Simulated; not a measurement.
# Ba3Tm4O9, LDA: a self-consistent calculation at fixed positions

Program: an electronic-structure code (development build), plane waves with its own PAW datasets. The cell matches entry 2002469 of the Crystallography Open Database, at 1.043 times its volume per atom.

## Input

Lengths are in Å, energies in eV and positions fractional. Keys for the starting density, mixing and convergence are left out.

```yaml
crystal:
  lattice:
    - [3.07051604, 1.7727621, 8.43643501]
    - [-3.07051604, 1.7727621, 8.43643501]
    - [0.0, -3.54552421, 8.43643501]
  atoms:
    - { symbol: Ba, position: [0.0, 0.0, 0.0] }
    - { symbol: Ba, position: [0.1628, 0.1628, 0.1628] }
    - { symbol: Ba, position: [0.5771, 0.5771, 0.5771] }
    - { symbol: Tm, position: [0.4251, 0.4251, 0.4251] }
    - { symbol: Tm, position: [0.8658, 0.8658, 0.8658] }
    - { symbol: Tm, position: [0.7382, 0.7382, 0.7382] }
    - { symbol: Tm, position: [0.3015, 0.3015, 0.3015] }
    - { symbol: O, position: [0.142, 0.019, 0.583] }
    - { symbol: O, position: [0.583, 0.142, 0.019] }
    - { symbol: O, position: [0.019, 0.583, 0.142] }
    - { symbol: O, position: [0.125, 0.573, 0.713] }
    - { symbol: O, position: [0.713, 0.125, 0.573] }
    - { symbol: O, position: [0.573, 0.713, 0.125] }
    - { symbol: O, position: [0.038, 0.435, 0.611] }
    - { symbol: O, position: [0.611, 0.038, 0.435] }
    - { symbol: O, position: [0.435, 0.611, 0.038] }
kpoints:
  mp_grid: { grid: [4, 4, 4], shift: [0.0, 0.0, 0.0] }
magnetization:
  spin_polarized: false
scf:
  occupations: { method: fermi_dirac, width: 0.0265 }
  lower_state_search: "off"
hamiltonian:
  pseudopotentials: { kind: paw }
  xc: lda
basis:
  ecutwfc: 420
```

## Result

- Free energy: -73087.7691 eV per cell, -4567.9856 eV per atom (its zero depends on the PAW datasets)
- Energy extrapolated to zero smearing: -73087.6623 eV per cell
- Valence electrons: 176
- k-points at the start of the run: 14
- Spin: not polarised

Electrons near each atom are the smooth valence density's integral over a sphere (radii in Å: Ba 1.40, Tm 1.40, O 0.95). The spheres may overlap, only waves up to 11 Å⁻¹ are summed, and the values aren't ionic charges.

| Atom | Electrons |
|---|---|
| Ba 1 | 7.42 |
| Ba 2 | 7.39 |
| Ba 3 | 7.36 |
| Tm 4 | 21.03 |
| Tm 5 | 21.09 |
| Tm 6 | 21.02 |
| Tm 7 | 20.98 |
| O 8 | 5.61 |
| O 9 | 5.61 |
| O 10 | 5.61 |
| O 11 | 5.58 |
| O 12 | 5.58 |
| O 13 | 5.58 |
| O 14 | 5.60 |
| O 15 | 5.60 |
| O 16 | 5.60 |

Long-wave Fourier components of the smooth valence density, as the integral over the cell of the density times exp(-iG·r), in electrons:

| h k l | d, Å | Re | Im |
|---|---|---|---|
| 1 1 1 | 8.436 | 0.14 | -10.5 |
| 0 1 0 | 5.205 | -10.0 | 5.95 |
| 0 0 1 | 5.205 | -10.0 | 5.95 |
| 1 0 0 | 5.205 | -10.0 | 5.95 |
| 0 1 1 | 4.903 | -24.3 | 43.5 |
| 1 0 1 | 4.903 | -24.3 | 43.5 |
| 1 1 0 | 4.903 | -24.3 | 43.5 |
| 2 2 2 | 4.218 | -16.4 | -3.55 |
| 1 2 1 | 4.071 | 2.07 | 4.42 |
| 2 1 1 | 4.071 | 2.07 | 4.42 |
| 1 1 2 | 4.071 | 2.07 | 4.42 |
| 1 2 2 | 3.667 | -12.7 | -5.79 |
| 2 2 1 | 3.667 | -12.7 | -5.79 |
| 2 1 2 | 3.667 | -12.7 | -5.79 |

This state isn't known to be the ground state. Spin polarisation was switched off, and a magnetic state may lie much lower.
